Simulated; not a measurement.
# ZnCe, r2SCAN: a self-consistent calculation at fixed positions

Program: an electronic-structure code (development build), plane waves with its own PAW datasets. The cell is a known structure type with other elements put in, at an estimated volume. It was generated, and needn't be a real material.

## Input

Lengths are in Å, energies in eV and positions fractional. Keys for the starting density, mixing and convergence are left out.

```yaml
crystal:
  lattice:
    - [3.573947, 0.0, 0.0]
    - [0.0, 3.573947, 0.0]
    - [0.0, 0.0, 3.573947]
  atoms:
    - { symbol: Zn, position: [0.0, 0.0, 0.0] }
    - { symbol: Ce, position: [0.5, 0.5, 0.5] }
kpoints:
  mp_grid: { grid: [5, 5, 5], shift: [0.5, 0.5, 0.5] }
magnetization:
  spin_polarized: false
scf:
  occupations: { method: cold, width: 0.0223 }
  lower_state_search: standard
hamiltonian:
  pseudopotentials: { kind: paw }
  xc: r2scan
basis:
  ecutwfc: 500
```

## Result

- Free energy: -9915.7082 eV per cell, -4957.8541 eV per atom (its zero depends on the PAW datasets)
- Energy extrapolated to zero smearing: -9915.7081 eV per cell
- Valence electrons: 24
- k-points at the start of the run: 10
- Spin: not polarised

Electrons near each atom are the smooth valence density's integral over a sphere (radii in Å: Zn 1.40, Ce 1.40). The spheres may overlap, only waves up to 11 Å⁻¹ are summed, and the values aren't ionic charges.

| Atom | Electrons |
|---|---|
| Zn 1 | 11.33 |
| Ce 2 | 9.42 |

Long-wave Fourier components of the smooth valence density, as its integral over the cell times exp(-iG·r), in electrons:

| h k l | d, Å | Re | Im |
|---|---|---|---|
| 0 0 1 | 3.574 | 3.42 | 0.00 |
| 0 1 0 | 3.574 | 3.42 | 0.00 |
| 1 0 0 | 3.574 | 3.42 | 0.00 |
| 0 1 1 | 2.527 | 10.7 | 0.00 |
| 0 1 -1 | 2.527 | 10.7 | 0.00 |
| 1 0 1 | 2.527 | 10.7 | 0.00 |
| 1 0 -1 | 2.527 | 10.7 | 0.00 |
| 1 1 0 | 2.527 | 10.7 | 0.00 |
| 1 -1 0 | 2.527 | 10.7 | 0.00 |
| 1 1 1 | 2.063 | 4.69 | 0.00 |
| 1 1 -1 | 2.063 | 4.69 | 0.00 |
| 1 -1 1 | 2.063 | 4.69 | 0.00 |
| 1 -1 -1 | 2.063 | 4.69 | 0.00 |
| 0 0 2 | 1.787 | 6.54 | 0.00 |

This state isn't known to be the ground state.
